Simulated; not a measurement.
# Cl4Nb2S4, a composed functional: a self-consistent calculation at fixed positions

Program: an electronic-structure code (development build), plane waves with its own PAW datasets. The cell matches entry 1522781 of the Crystallography Open Database, at 1.040 times its volume per atom.

## Input

Lengths are in Å, energies in eV and positions fractional. Keys for the starting density, mixing and convergence are left out.

```yaml
crystal:
  lattice:
    - [6.360276, 0.0, 0.0]
    - [3.180138, -5.618176, 0.0]
    - [2.43662, 0.0, -6.327795]
  atoms:
    - { symbol: Cl, position: [0.4291, 0.5846, 0.2347] }
    - { symbol: Cl, position: [0.9863, 0.5846, 0.7653] }
    - { symbol: Cl, position: [0.5709, 0.4154, 0.7653] }
    - { symbol: Cl, position: [0.0137, 0.4154, 0.2347] }
    - { symbol: Nb, position: [0.1295, 0.741, 0.0] }
    - { symbol: Nb, position: [0.8705, 0.259, 0.0] }
    - { symbol: S, position: [0.8532, 0.0, 0.3242] }
    - { symbol: S, position: [0.1468, 0.0, 0.6758] }
    - { symbol: S, position: [0.6559, 0.0, 0.1477] }
    - { symbol: S, position: [0.3441, 0.0, 0.8523] }
kpoints:
  mp_grid: { grid: [2, 2, 2], shift: [0, 0, 0] }
magnetization:
  spin_polarized: false
scf:
  occupations: { method: fermi_dirac }
hamiltonian:
  pseudopotentials: { kind: paw }
  xc:
    exchange: pbe
    correlation: pbe
    exx: { coeff: 0.385, omega: 0.277 }
basis:
  ecutwfc: 420
```

## Result

The hybrid ran on the mesh above. Its free energy and density were then corrected to a 4×3×3 mesh, by adding the change that a PBE run showed between the two meshes.

- Free energy: -17055.1720 eV per cell, -1705.5172 eV per atom (its zero depends on the PAW datasets)
- Valence electrons: 78
- k-points at the start of the run: 6
- Spin: not polarised

Electrons near each atom are the smooth valence density's integral over a sphere (radii in Å: Cl 1.28, Nb 1.40, S 1.32). The spheres may overlap, only waves up to 11 Å⁻¹ are summed, and the values aren't ionic charges.

| Atom | Electrons |
|---|---|
| Cl 1 | 6.25 |
| Cl 2 | 6.25 |
| Cl 3 | 6.25 |
| Cl 4 | 6.25 |
| Nb 5 | 11.19 |
| Nb 6 | 11.19 |
| S 7 | 5.51 |
| S 8 | 5.51 |
| S 9 | 5.52 |
| S 10 | 5.52 |

Long-wave Fourier components of the smooth valence density, as its integral over the cell times exp(-iG·r), in electrons:

| h k l | d, Å | Re | Im |
|---|---|---|---|
| 0 0 1 | 6.328 | 25.4 | 0.00 |
| 0 1 0 | 5.618 | -2.37 | 0.00 |
| 1 0 0 | 5.248 | 15.3 | 0.00 |
| 1 1 0 | 5.248 | 15.3 | 0.00 |
| 1 0 1 | 4.871 | 14.7 | 0.00 |
| 1 1 1 | 4.871 | 14.7 | 0.00 |
| 0 1 1 | 4.201 | -1.18 | 0.00 |
| 0 1 -1 | 4.201 | -1.18 | 0.00 |
| 1 0 -1 | 3.526 | 2.54 | 0.00 |
| 1 1 -1 | 3.526 | 2.54 | 0.00 |
| 1 0 2 | 3.196 | 8.27 | 0.00 |
| 1 1 2 | 3.196 | 8.27 | 0.00 |
| 1 2 0 | 3.167 | -12.0 | 0.00 |
| 1 -1 0 | 3.167 | -12.0 | 0.00 |

This state isn't known to be the ground state.
